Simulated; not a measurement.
# B4O2, LDA: a self-consistent calculation at fixed positions

Program: an electronic-structure code (development build), plane waves with its own PAW datasets. The cell matches entry 1510794 of the Crystallography Open Database, at 1.028 times its volume per atom.

## Input

Lengths are in Å, energies in eV and positions fractional. Keys for the starting density, mixing and convergence are left out.

```yaml
crystal:
  lattice:
    - [2.90576046, 0.0, 0.0]
    - [-1.45288023, 2.51646526, 0.0]
    - [0.0, 0.0, 7.11754871]
  atoms:
    - { symbol: B, position: [0.0, 0.0, 0.38] }
    - { symbol: B, position: [0.0, 0.0, 0.62] }
    - { symbol: B, position: [0.6667, 0.3333, 0.023] }
    - { symbol: B, position: [0.3333, 0.6667, 0.977] }
    - { symbol: O, position: [0.6667, 0.3333, 0.306] }
    - { symbol: O, position: [0.3333, 0.6667, 0.694] }
kpoints:
  mp_grid: { grid: [7, 7, 3], shift: [0.0, 0.0, 0.0] }
magnetization:
  spin_polarized: false
scf:
  occupations: { method: fermi_dirac, width: 0.0343 }
hamiltonian:
  pseudopotentials: { kind: paw }
  xc: lda
basis:
  ecutwfc: 420
```

## Result

- Free energy: -1705.1163 eV per cell, -284.1860 eV per atom (its zero depends on the PAW datasets)
- Energy extrapolated to zero smearing: -1705.1105 eV per cell
- Valence electrons: 24
- k-points at the start of the run: 44
- Spin: not polarised

Electrons near each atom are the smooth valence density's integral over a sphere (radii in Å: B 1.15, O 0.95). The spheres may overlap, only waves up to 11 Å⁻¹ are summed, and the values aren't ionic charges.

| Atom | Electrons |
|---|---|
| B 1 | 2.91 |
| B 2 | 2.91 |
| B 3 | 3.12 |
| B 4 | 3.12 |
| O 5 | 5.61 |
| O 6 | 5.61 |

Long-wave Fourier components of the smooth valence density, as its integral over the cell times exp(-iG·r), in electrons:

| h k l | d, Å | Re | Im |
|---|---|---|---|
| 0 0 1 | 7.117 | -2.32 | 0.00 |
| 0 0 2 | 3.559 | -3.20 | 0.00 |
| 0 1 0 | 2.517 | -2.94 | 0.00 |
| 1 0 0 | 2.517 | -2.94 | 0.00 |
| 1 -1 0 | 2.517 | -2.95 | 0.00 |
| 0 1 1 | 2.373 | -6.84 | 0.00 |
| 0 1 -1 | 2.373 | 5.23 | 0.00 |
| 1 0 1 | 2.373 | 5.23 | 0.00 |
| 1 0 -1 | 2.373 | -6.84 | 0.00 |
| 1 -1 1 | 2.373 | -6.84 | 0.00 |
| 1 -1 -1 | 2.373 | 5.23 | 0.00 |
| 0 0 3 | 2.373 | 8.64 | 0.00 |
| 0 1 2 | 2.055 | 5.48 | 0.00 |
| 0 1 -2 | 2.055 | -1.19 | 0.00 |

This state isn't known to be the ground state.
